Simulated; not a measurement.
# F6CaPb, a composed functional: a self-consistent calculation at fixed positions

Program: an electronic-structure code (development build), plane waves with its own PAW datasets. The cell matches entry 1537423 of the Crystallography Open Database, at 1.003 times its volume per atom.

## Input

Lengths are in Å, energies in eV and positions fractional. Keys for the starting density, mixing and convergence are left out.

```yaml
crystal:
  lattice:
    - [0.0, 4.242187, 4.242187]
    - [4.242187, 0.0, 4.242187]
    - [4.242187, 4.242187, 0.0]
  atoms:
    - { symbol: F, position: [0.75, 0.25, 0.25] }
    - { symbol: F, position: [0.25, 0.75, 0.25] }
    - { symbol: F, position: [0.25, 0.75, 0.75] }
    - { symbol: F, position: [0.75, 0.25, 0.75] }
    - { symbol: F, position: [0.25, 0.25, 0.75] }
    - { symbol: F, position: [0.75, 0.75, 0.25] }
    - { symbol: Ca, position: [0.5, 0.5, 0.5] }
    - { symbol: Pb, position: [0.0, 0.0, 0.0] }
kpoints:
  mp_grid: { grid: [4, 4, 4], shift: [0.0, 0.0, 0.0] }
magnetization:
  spin_polarized: false
scf:
  occupations: { method: cold, width: 0.0333 }
  lower_state_search: "off"
hamiltonian:
  pseudopotentials: { kind: paw }
  xc: { exchange: { b88: 0.87, pbe: 0.13 }, correlation: lyp }
basis:
  ecutwfc: 420
```

## Result

- Free energy: -18619.6016 eV per cell, -2327.4502 eV per atom (its zero depends on the PAW datasets)
- Energy extrapolated to zero smearing: -18619.6016 eV per cell
- Valence electrons: 66
- k-points at the start of the run: 8
- Spin: not polarised

Electrons near each atom are the smooth valence density's integral over a sphere (radii in Å: F 0.96, Ca 1.40, Pb 1.40). The spheres may overlap, only waves up to 11 Å⁻¹ are summed, and the values aren't ionic charges.

| Atom | Electrons |
|---|---|
| F 1 | 6.70 |
| F 2 | 6.70 |
| F 3 | 6.70 |
| F 4 | 6.70 |
| F 5 | 6.70 |
| F 6 | 6.70 |
| Ca 7 | 8.92 |
| Pb 8 | 11.99 |

Long-wave Fourier components of the smooth valence density, as its integral over the cell times exp(-iG·r), in electrons:

| h k l | d, Å | Re | Im |
|---|---|---|---|
| 0 0 1 | 4.899 | 2.74 | 0.00 |
| 0 1 0 | 4.899 | 2.74 | 0.00 |
| 1 0 0 | 4.899 | 2.74 | 0.00 |
| 1 1 1 | 4.899 | 2.74 | 0.00 |
| 0 1 1 | 4.242 | 29.1 | 0.00 |
| 1 0 1 | 4.242 | 29.1 | 0.00 |
| 1 1 0 | 4.242 | 29.1 | 0.00 |
| 0 1 -1 | 3.000 | 1.98 | 0.00 |
| 1 0 -1 | 3.000 | 1.98 | 0.00 |
| 1 1 2 | 3.000 | 1.98 | 0.00 |
| 1 -1 0 | 3.000 | 1.98 | 0.00 |
| 1 2 1 | 3.000 | 1.98 | 0.00 |
| 2 1 1 | 3.000 | 1.98 | 0.00 |
| 0 1 2 | 2.558 | 1.35 | 0.00 |

This state isn't known to be the ground state.
